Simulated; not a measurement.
# Li2Nb2O6, r2SCAN: a self-consistent calculation at fixed positions

Program: an electronic-structure code (development build), plane waves with its own PAW datasets. The cell matches entry 1544665 of the Crystallography Open Database, at 0.984 times its volume per atom.

## Input

Lengths are in Å, energies in eV and positions fractional. Keys for the starting density, mixing and convergence are left out.

```yaml
crystal:
  lattice:
    - [2.56141481, 1.47882888, 4.59720793]
    - [-2.56141481, 1.47882888, 4.59720793]
    - [0.0, -2.9576677, 4.59720793]
  atoms:
    - { symbol: Li, position: [0.275, 0.275, 0.275] }
    - { symbol: Li, position: [0.775, 0.775, 0.775] }
    - { symbol: Nb, position: [0.0, 0.0, 0.0] }
    - { symbol: Nb, position: [0.5, 0.5, 0.5] }
    - { symbol: O, position: [0.1062, 0.3533, 0.7148] }
    - { symbol: O, position: [0.7148, 0.1062, 0.3533] }
    - { symbol: O, position: [0.3533, 0.7148, 0.1062] }
    - { symbol: O, position: [0.2148, 0.8533, 0.6062] }
    - { symbol: O, position: [0.8533, 0.6062, 0.2148] }
    - { symbol: O, position: [0.6062, 0.2148, 0.8533] }
kpoints:
  mp_grid: { grid: [4, 4, 4], shift: [0.0, 0.0, 0.0] }
magnetization:
  spin_polarized: false
scf:
  occupations: { method: fermi_dirac, width: 0.0265 }
  lower_state_search: "off"
hamiltonian:
  pseudopotentials: { kind: paw }
  xc: r2scan
basis:
  ecutwfc: 500
```

## Result

- Free energy: -12961.2532 eV per cell, -1296.1253 eV per atom (its zero depends on the PAW datasets)
- Energy extrapolated to zero smearing: -12961.2532 eV per cell
- Valence electrons: 68
- k-points at the start of the run: 13
- Spin: not polarised

Electrons near each atom are the smooth valence density's integral over a sphere (radii in Å: Li 1.40, Nb 1.40, O 0.95). The spheres may overlap, only waves up to 11 Å⁻¹ are summed, and the values aren't ionic charges.

| Atom | Electrons |
|---|---|
| Li 1 | 3.25 |
| Li 2 | 3.25 |
| Nb 3 | 12.35 |
| Nb 4 | 12.35 |
| O 5 | 5.84 |
| O 6 | 5.84 |
| O 7 | 5.84 |
| O 8 | 5.84 |
| O 9 | 5.84 |
| O 10 | 5.84 |

Long-wave Fourier components of the smooth valence density, as its integral over the cell times exp(-iG·r), in electrons:

| h k l | d, Å | Re | Im |
|---|---|---|---|
| 1 1 0 | 3.731 | 15.9 | 3.62 |
| 0 1 1 | 3.731 | 15.9 | 3.62 |
| 1 0 1 | 3.731 | 15.9 | 3.62 |
| 1 1 2 | 2.722 | 11.3 | -3.63 |
| 1 2 1 | 2.722 | 11.3 | -3.63 |
| 2 1 1 | 2.722 | 11.3 | -3.63 |
| 0 1 -1 | 2.561 | 3.04 | 0.00 |
| 1 0 -1 | 2.561 | 3.04 | 0.00 |
| 1 -1 0 | 2.561 | 3.04 | 0.00 |
| 2 2 2 | 2.299 | -5.00 | -15.2 |
| 0 1 2 | 2.237 | 15.0 | 7.80 |
| 1 2 0 | 2.237 | 15.0 | 7.80 |
| 2 1 0 | 2.237 | -15.0 | -7.80 |
| 1 0 2 | 2.237 | -15.0 | -7.80 |

This state isn't known to be the ground state.
